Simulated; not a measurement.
# YCo3B, r2SCAN: a self-consistent calculation at fixed positions

Program: an electronic-structure code (development build), plane waves with its own PAW datasets. The cell is a known structure type with other elements put in, then strained and with its atoms displaced. It was generated, and needn't be a real material.

## Input

Lengths are in Å, energies in eV and positions fractional. Keys for the starting density, mixing and convergence are left out.

```yaml
crystal:
  lattice:
    - [4.065574, 0.024083, 0.012817]
    - [0.024083, 4.013475, -0.014285]
    - [0.012817, -0.014285, 4.010313]
  atoms:
    - { symbol: "Y", position: [0.04359, 0.041953, 0.978592] }
    - { symbol: Co, position: [0.995509, 0.521731, 0.556843] }
    - { symbol: Co, position: [0.494202, 0.982279, 0.5303] }
    - { symbol: Co, position: [0.521965, 0.524401, 0.041669] }
    - { symbol: B, position: [0.516531, 0.51455, 0.543339] }
kpoints:
  mp_grid: { grid: [5, 5, 5], shift: [0.5, 0.0, 0.5] }
magnetization:
  spin_polarized: false
scf:
  occupations: { method: fermi_dirac }
  lower_state_search: "off"
hamiltonian:
  pseudopotentials: { kind: paw }
  xc: r2scan
basis:
  ecutwfc: 500
```

## Result

- Free energy: -19410.9223 eV per cell, -3882.1845 eV per atom (its zero depends on the PAW datasets)
- Energy extrapolated to zero smearing: -19410.8462 eV per cell
- Valence electrons: 65
- k-points at the start of the run: 63
- Spin: not polarised

Electrons near each atom are the smooth valence density's integral over a sphere (radii in Å: Y 1.40, Co 1.39, B 1.15). The spheres may overlap, only waves up to 11 Å⁻¹ are summed, and the values aren't ionic charges.

| Atom | Electrons |
|---|---|
| Y 1 | 9.07 |
| Co 2 | 16.90 |
| Co 3 | 16.95 |
| Co 4 | 16.88 |
| B 5 | 3.26 |

Long-wave Fourier components of the smooth valence density, as its integral over the cell times exp(-iG·r), in electrons:

| h k l | d, Å | Re | Im |
|---|---|---|---|
| 1 0 0 | 4.065 | -9.34 | 0.15 |
| 0 1 0 | 4.013 | -9.24 | 4.09 |
| 0 0 1 | 4.010 | -8.53 | 5.49 |
| 1 1 0 | 2.873 | -7.15 | -6.91 |
| 1 0 1 | 2.864 | -4.74 | 5.74 |
| 0 1 -1 | 2.847 | -6.18 | -4.02 |
| 1 0 -1 | 2.846 | -5.85 | -5.15 |
| 1 -1 0 | 2.839 | -5.92 | -0.97 |
| 0 1 1 | 2.827 | -6.63 | -1.00 |
| 1 1 -1 | 2.336 | 33.5 | 3.64 |
| 1 1 1 | 2.335 | 32.3 | -12.0 |
| 1 -1 1 | 2.328 | 34.3 | -6.86 |
| 1 -1 -1 | 2.307 | 33.0 | 8.78 |
| 2 0 0 | 2.033 | 31.7 | -3.00 |

This state isn't known to be the ground state.
